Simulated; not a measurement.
# N3Ta, HSE06: a self-consistent calculation at fixed positions

Program: an electronic-structure code (development build), plane waves with its own PAW datasets. The cell is a known structure type with other elements put in, at an estimated volume. It was generated, and needn't be a real material.

## Input

Lengths are in Å, energies in eV and positions fractional. Keys for the starting density, mixing and convergence are left out.

```yaml
crystal:
  lattice:
    - [3.390829, 0.0, 0.0]
    - [0.0, 3.390829, 0.0]
    - [0.0, 0.0, 3.390829]
  atoms:
    - { symbol: "N", position: [0.0, 0.5, 0.5] }
    - { symbol: "N", position: [0.5, 0.0, 0.5] }
    - { symbol: "N", position: [0.5, 0.5, 0.0] }
    - { symbol: Ta, position: [0.0, 0.0, 0.0] }
kpoints:
  mp_grid: { grid: [3, 3, 3], shift: [0, 0, 0] }
magnetization:
  spin_polarized: false
scf:
  occupations: { method: fermi_dirac, width: 0.0863 }
hamiltonian:
  pseudopotentials: { kind: paw }
  xc: hse06
basis:
  ecutwfc: 420
```

## Result

The hybrid ran on the mesh above. Its free energy and density were then corrected to a 5×5×5 mesh, by adding the change that a PBE run showed between the two meshes.

- Free energy: -11077.5472 eV per cell, -2769.3868 eV per atom (its zero depends on the PAW datasets)
- Valence electrons: 28
- k-points at the start of the run: 4
- Spin: not polarised

Electrons near each atom are the smooth valence density's integral over a sphere (radii in Å: N 1.02, Ta 1.40). The spheres may overlap, only waves up to 11 Å⁻¹ are summed, and the values aren't ionic charges.

| Atom | Electrons |
|---|---|
| N 1 | 4.58 |
| N 2 | 4.58 |
| N 3 | 4.58 |
| Ta 4 | 10.83 |

Long-wave Fourier components of the smooth valence density, as its integral over the cell times exp(-iG·r), in electrons:

| h k l | d, Å | Re | Im |
|---|---|---|---|
| 0 0 1 | 3.391 | 3.62 | 0.00 |
| 0 1 0 | 3.391 | 3.62 | 0.00 |
| 1 0 0 | 3.391 | 3.62 | 0.00 |
| 0 1 1 | 2.398 | 1.98 | 0.00 |
| 0 1 -1 | 2.398 | 1.98 | 0.00 |
| 1 0 1 | 2.398 | 1.98 | 0.00 |
| 1 0 -1 | 2.398 | 1.98 | 0.00 |
| 1 1 0 | 2.398 | 1.98 | 0.00 |
| 1 -1 0 | 2.398 | 1.98 | 0.00 |
| 1 1 1 | 1.958 | 8.97 | 0.00 |
| 1 1 -1 | 1.958 | 8.97 | 0.00 |
| 1 -1 1 | 1.958 | 8.97 | 0.00 |
| 1 -1 -1 | 1.958 | 8.97 | 0.00 |
| 0 0 2 | 1.695 | 6.45 | 0.00 |

This state isn't known to be the ground state.
